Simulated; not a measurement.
# S2H2Gd2, PBE: a self-consistent calculation at fixed positions

Program: an electronic-structure code (development build), plane waves with its own PAW datasets. The cell is a known structure type with other elements put in, at an estimated volume. It was generated, and needn't be a real material.

## Input

Lengths are in Å, energies in eV and positions fractional. Keys for the starting density, mixing and convergence are left out.

```yaml
crystal:
  lattice:
    - [3.745232, 0.0, 0.0]
    - [0.0, 3.745232, 0.0]
    - [0.0, 0.0, 6.701752]
  atoms:
    - { symbol: S, position: [0.25, 0.25, 0.645] }
    - { symbol: S, position: [0.75, 0.75, 0.355] }
    - { symbol: H, position: [0.75, 0.25, 0.0] }
    - { symbol: H, position: [0.25, 0.75, 0.0] }
    - { symbol: Gd, position: [0.25, 0.25, 0.2295], spin: 7.0 }
    - { symbol: Gd, position: [0.75, 0.75, 0.7705], spin: 7.0 }
kpoints:
  mp_grid: { grid: [5, 5, 3], shift: [0.5, 0.5, 0.5] }
magnetization:
  spin_polarized: true
scf:
  occupations: { method: gaussian, width: 0.0196 }
hamiltonian:
  pseudopotentials: { kind: paw }
  xc: pbe
basis:
  ecutwfc: 420
```

## Result

- Free energy: -20509.1005 eV per cell, -3418.1834 eV per atom (its zero depends on the PAW datasets)
- Energy extrapolated to zero smearing: -20509.1005 eV per cell
- Valence electrons: 50
- k-points at the start of the run: 12
- Spin: collinear
- Total spin moment of the cell: about 14.0 μB

Electrons near each atom are the smooth valence density's integral over a sphere (radii in Å: S 1.32, H 0.66, Gd 1.40). The spheres may overlap, only waves up to 11 Å⁻¹ are summed, and the values aren't ionic charges. The spin moments are the program's own, from other spheres that don't overlap.

| Atom | Electrons | Spin moment, μB |
|---|---|---|
| S 1 | 5.48 | -0.01 |
| S 2 | 5.48 | -0.01 |
| H 3 | 0.65 | -0.01 |
| H 4 | 0.65 | -0.01 |
| Gd 5 | 15.71 | 6.83 |
| Gd 6 | 15.71 | 6.83 |

Long-wave Fourier components of the smooth valence density, as its integral over the cell times exp(-iG·r), in electrons:

| h k l | d, Å | Re | Im |
|---|---|---|---|
| 0 0 1 | 6.702 | -0.39 | 0.00 |
| 0 0 2 | 3.351 | -22.0 | 0.00 |
| 0 1 1 | 3.269 | -17.2 | 0.00 |
| 0 1 -1 | 3.269 | 17.2 | 0.00 |
| 1 0 1 | 3.269 | -17.2 | 0.00 |
| 1 0 -1 | 3.269 | 17.2 | 0.00 |
| 1 1 0 | 2.648 | -21.3 | 0.00 |
| 1 -1 0 | 2.648 | 21.3 | 0.00 |
| 0 1 2 | 2.497 | -7.91 | 0.00 |
| 0 1 -2 | 2.497 | 7.91 | 0.00 |
| 1 0 2 | 2.497 | -7.91 | 0.00 |
| 1 0 -2 | 2.497 | 7.91 | 0.00 |
| 1 1 1 | 2.463 | 1.22 | 0.00 |
| 1 1 -1 | 2.463 | 1.22 | 0.00 |

This state isn't known to be the ground state.
